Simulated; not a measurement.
# La4CuLiO8, BLYP: a self-consistent calculation at fixed positions

Program: an electronic-structure code (development build), plane waves with its own PAW datasets. The cell is strained, with displaced atoms. It was generated, and needn't be a real material.

## Input

Lengths are in Å, energies in eV and positions fractional. Keys for the starting density, mixing and convergence are left out.

```yaml
crystal:
  lattice:
    - [-5.265686, -0.035808, 0.0804]
    - [-0.035803, -5.207992, 0.030283]
    - [-0.082787, 2.566066, 6.60267]
  atoms:
    - { symbol: La, position: [0.041016, 0.321205, 0.741085] }
    - { symbol: La, position: [0.996353, 0.602174, 0.266042] }
    - { symbol: La, position: [0.507292, 0.863195, 0.735305] }
    - { symbol: La, position: [0.460567, 0.140464, 0.287461] }
    - { symbol: Cu, position: [0.994267, 0.982735, 0.002717], spin: 1.0 }
    - { symbol: Li, position: [0.493734, 0.474473, 0.012013] }
    - { symbol: O, position: [0.745039, 0.763069, 0.985941] }
    - { symbol: O, position: [0.23321, 0.218231, 0.00646] }
    - { symbol: O, position: [0.747261, 0.233527, 0.029942] }
    - { symbol: O, position: [0.224447, 0.779421, 0.009614] }
    - { symbol: O, position: [0.99338, 0.175991, 0.384278] }
    - { symbol: O, position: [0.004593, 0.851343, 0.689956] }
    - { symbol: O, position: [0.476332, 0.753647, 0.410155] }
    - { symbol: O, position: [0.508967, 0.318431, 0.62295] }
kpoints:
  mp_grid: { grid: [4, 4, 3], shift: [0.0, 0.0, 0.0] }
magnetization:
  spin_polarized: true
scf:
  occupations: { method: methfessel_paxton, width: 0.2381 }
hamiltonian:
  pseudopotentials: { kind: paw }
  xc: blyp
basis:
  ecutwfc: 420
```

## Result

- Free energy: -36486.0449 eV per cell, -2606.1461 eV per atom (its zero depends on the PAW datasets)
- Energy extrapolated to zero smearing: -36486.0469 eV per cell
- Valence electrons: 114
- k-points at the start of the run: 26
- Spin: collinear, with every site's spin moment under 0.01 μB

Electrons near each atom are the smooth valence density's integral over a sphere (radii in Å: La 1.40, Cu 1.40, Li 1.40, O 0.95). The spheres may overlap, only waves up to 11 Å⁻¹ are summed, and the values aren't ionic charges.

| Atom | Electrons |
|---|---|
| La 1 | 8.31 |
| La 2 | 8.20 |
| La 3 | 8.37 |
| La 4 | 8.34 |
| Cu 5 | 21.44 |
| Li 6 | 3.75 |
| O 7 | 5.77 |
| O 8 | 5.86 |
| O 9 | 5.80 |
| O 10 | 5.90 |
| O 11 | 5.65 |
| O 12 | 5.70 |
| O 13 | 5.68 |
| O 14 | 5.67 |

Long-wave Fourier components of the smooth valence density, as the integral over the cell of the density times exp(-iG·r), in electrons:

| h k l | d, Å | Re | Im |
|---|---|---|---|
| 0 0 1 | 6.615 | 23.5 | 1.13 |
| 1 0 0 | 5.263 | 15.8 | -3.05 |
| 0 1 0 | 4.864 | 21.5 | -0.84 |
| 0 1 -1 | 4.827 | 17.6 | 1.05 |
| 1 0 1 | 4.181 | 18.0 | 1.14 |
| 1 0 -1 | 4.059 | 18.6 | 1.39 |
| 1 1 0 | 3.615 | 10.4 | -0.86 |
| 1 1 -1 | 3.560 | 12.5 | 2.22 |
| 1 -1 1 | 3.555 | 11.4 | 1.61 |
| 1 -1 0 | 3.531 | 13.0 | -0.51 |
| 0 1 1 | 3.384 | 11.6 | 4.12 |
| 0 1 -2 | 3.347 | 16.7 | -0.69 |
| 0 0 2 | 3.308 | 16.8 | -0.07 |
| 1 1 1 | 2.889 | 11.7 | 5.44 |

This state isn't known to be the ground state.
